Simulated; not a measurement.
# Er2O6Co2, a composed functional +U: a self-consistent calculation at fixed positions

Program: an electronic-structure code (development build), plane waves with its own PAW datasets. The cell is a known structure type with other elements put in, at an estimated volume. It was generated, and needn't be a real material.

## Input

Lengths are in Å, energies in eV and positions fractional. Keys for the starting density, mixing and convergence are left out.

```yaml
crystal:
  lattice:
    - [5.114956, 0.0, 0.0]
    - [2.480556, 4.473211, 0.0]
    - [2.480556, 1.460869, 4.227939]
  symmetry: { detect: false, time_reversal: true }
  atoms:
    - { symbol: Er, position: [0.25, 0.25, 0.25] }
    - { symbol: Er, position: [0.75, 0.75, 0.75] }
    - { symbol: O, position: [0.1978, 0.3021, 0.75] }
    - { symbol: O, position: [0.75, 0.1978, 0.3021] }
    - { symbol: O, position: [0.3021, 0.75, 0.1978] }
    - { symbol: O, position: [0.8022, 0.6979, 0.25] }
    - { symbol: O, position: [0.25, 0.8022, 0.6979] }
    - { symbol: O, position: [0.6979, 0.25, 0.8022] }
    - { symbol: Co, position: [0.0, 0.0, 0.0] }
    - { symbol: Co, position: [0.5, 0.5, 0.5] }
kpoints:
  mp_grid: { grid: [4, 4, 4], shift: [0.0, 0.0, 0.0] }
magnetization:
  spin_polarized: false
scf:
  occupations: { method: fermi_dirac, width: 0.0184 }
hamiltonian:
  pseudopotentials: { kind: paw }
  xc: { exchange: pbe, correlation: pbe }
  hubbard:
    projectors: all-electron-ortho-atomic
    sites:
      - { species: Co, l: d, u_eff: 5.26 }
      - { species: Er, l: f, u_eff: 6.78 }
basis:
  ecutwfc: 420
```

## Result

- Free energy: -37821.6586 eV per cell, -3782.1659 eV per atom (its zero depends on the PAW datasets)
- Energy extrapolated to zero smearing: -37821.6523 eV per cell
- Valence electrons: 114
- k-points at the start of the run: 36
- Spin: not polarised

Electrons near each atom are the smooth valence density's integral over a sphere (radii in Å: Er 1.40, O 0.95, Co 1.39). The spheres may overlap, only waves up to 11 Å⁻¹ are summed, and the values aren't ionic charges.

| Atom | Electrons |
|---|---|
| Er 1 | 20.07 |
| Er 2 | 20.07 |
| O 3 | 5.79 |
| O 4 | 5.77 |
| O 5 | 5.78 |
| O 6 | 5.78 |
| O 7 | 5.77 |
| O 8 | 5.79 |
| Co 9 | 18.65 |
| Co 10 | 18.64 |

Eigenvalues of the Hubbard occupation matrices (for one spin):

- Er 1 4f: 0.01 0.72 0.99 1.00 1.00 1.00 1.00
- Er 2 4f: 0.01 0.72 0.99 1.00 1.00 1.00 1.00
- Co 9 3d: 0.34 0.35 0.98 0.98 0.99
- Co 10 3d: 0.34 0.35 0.98 0.98 0.99

Long-wave Fourier components of the smooth valence density, as the integral over the cell of the density times exp(-iG·r), in electrons:

| h k l | d, Å | Re | Im |
|---|---|---|---|
| 0 0 1 | 4.228 | 0.02 | 0.01 |
| 1 1 0 | 3.643 | 3.46 | 0.01 |
| 1 0 1 | 3.643 | 3.46 | 0.01 |
| 0 1 1 | 3.643 | 3.50 | -0.01 |
| 1 -1 0 | 2.596 | 40.2 | -0.01 |
| 0 1 -1 | 2.596 | 40.2 | 0.00 |
| 1 0 -1 | 2.596 | 40.2 | -0.01 |
| 2 1 1 | 2.557 | 41.5 | -0.01 |
| 1 2 1 | 2.557 | 41.5 | 0.01 |
| 1 1 2 | 2.557 | 41.5 | 0.01 |
| 2 0 1 | 2.200 | 8.67 | -0.01 |
| 0 2 1 | 2.200 | -8.67 | 0.01 |
| 1 2 0 | 2.200 | 8.67 | 0.00 |
| 2 1 0 | 2.200 | -8.68 | 0.01 |

This state isn't known to be the ground state. Spin polarisation was switched off, and a magnetic state may lie much lower.
